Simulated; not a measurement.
# O8Ni2Mn4, r2SCAN: a self-consistent calculation at fixed positions

Program: an electronic-structure code (development build), plane waves with its own PAW datasets. The cell is strained, with displaced atoms. It was generated, and needn't be a real material.

## Input

Lengths are in Å, energies in eV and positions fractional. Keys for the starting density, mixing and convergence are left out.

```yaml
crystal:
  lattice:
    - [-0.02317, 4.210106, 4.246151]
    - [4.271282, -0.033572, 4.256553]
    - [4.244283, 4.193511, -0.006574]
  atoms:
    - { symbol: O, position: [0.388335, 0.414063, 0.372206] }
    - { symbol: O, position: [0.422132, 0.872895, 0.865839] }
    - { symbol: O, position: [0.390174, 0.398357, 0.848044] }
    - { symbol: O, position: [0.888323, 0.395799, 0.848942] }
    - { symbol: O, position: [0.846954, 0.382902, 0.403347] }
    - { symbol: O, position: [0.837409, 0.849567, 0.88962] }
    - { symbol: O, position: [0.388024, 0.874201, 0.370026] }
    - { symbol: O, position: [0.869243, 0.868347, 0.400531] }
    - { symbol: Ni, position: [0.974785, 0.026207, 0.980129] }
    - { symbol: Ni, position: [0.239146, 0.25886, 0.234332] }
    - { symbol: Mn, position: [0.639613, 0.604048, 0.598857] }
    - { symbol: Mn, position: [0.144959, 0.586469, 0.628082] }
    - { symbol: Mn, position: [0.611325, 0.634923, 0.116453] }
    - { symbol: Mn, position: [0.608361, 0.117235, 0.629099] }
kpoints:
  mp_grid: { grid: [4, 4, 4], shift: [0.0, 0.0, 0.0] }
magnetization:
  spin_polarized: false
scf:
  occupations: { method: tetrahedron }
  lower_state_search: "off"
hamiltonian:
  pseudopotentials: { kind: paw }
  xc: r2scan
basis:
  ecutwfc: 500
```

## Result

- Free energy: -31847.8472 eV per cell, -2274.8462 eV per atom (its zero depends on the PAW datasets)
- Valence electrons: 144
- k-points at the start of the run: 36
- Spin: not polarised

Electrons near each atom are the smooth valence density's integral over a sphere (radii in Å: O 0.95, Ni 1.38, Mn 1.40). The spheres may overlap, only waves up to 11 Å⁻¹ are summed, and the values aren't ionic charges.

| Atom | Electrons |
|---|---|
| O 1 | 5.73 |
| O 2 | 5.70 |
| O 3 | 5.70 |
| O 4 | 5.70 |
| O 5 | 5.72 |
| O 6 | 5.68 |
| O 7 | 5.62 |
| O 8 | 5.61 |
| Ni 9 | 17.67 |
| Ni 10 | 17.82 |
| Mn 11 | 15.14 |
| Mn 12 | 15.03 |
| Mn 13 | 15.25 |
| Mn 14 | 14.93 |

Long-wave Fourier components of the smooth valence density, as its integral over the cell times exp(-iG·r), in electrons:

| h k l | d, Å | Re | Im |
|---|---|---|---|
| 0 1 0 | 4.932 | -7.94 | 0.00 |
| 1 0 0 | 4.916 | -6.60 | 6.08 |
| 0 0 1 | 4.890 | -3.34 | 5.60 |
| 1 1 1 | 4.880 | -6.21 | -4.13 |
| 0 1 1 | 4.269 | 7.55 | -0.74 |
| 1 1 0 | 4.255 | -4.30 | -0.92 |
| 1 0 1 | 4.218 | -0.57 | 1.70 |
| 1 -1 0 | 3.018 | 26.9 | 10.2 |
| 1 2 1 | 3.015 | 28.2 | -2.74 |
| 1 0 -1 | 3.012 | 27.1 | -0.78 |
| 0 1 -1 | 3.002 | 26.2 | -0.93 |
| 2 1 1 | 2.990 | 27.3 | 8.24 |
| 1 1 2 | 2.983 | 27.2 | 2.51 |
| 0 2 1 | 2.581 | 14.9 | 26.5 |

This state isn't known to be the ground state.
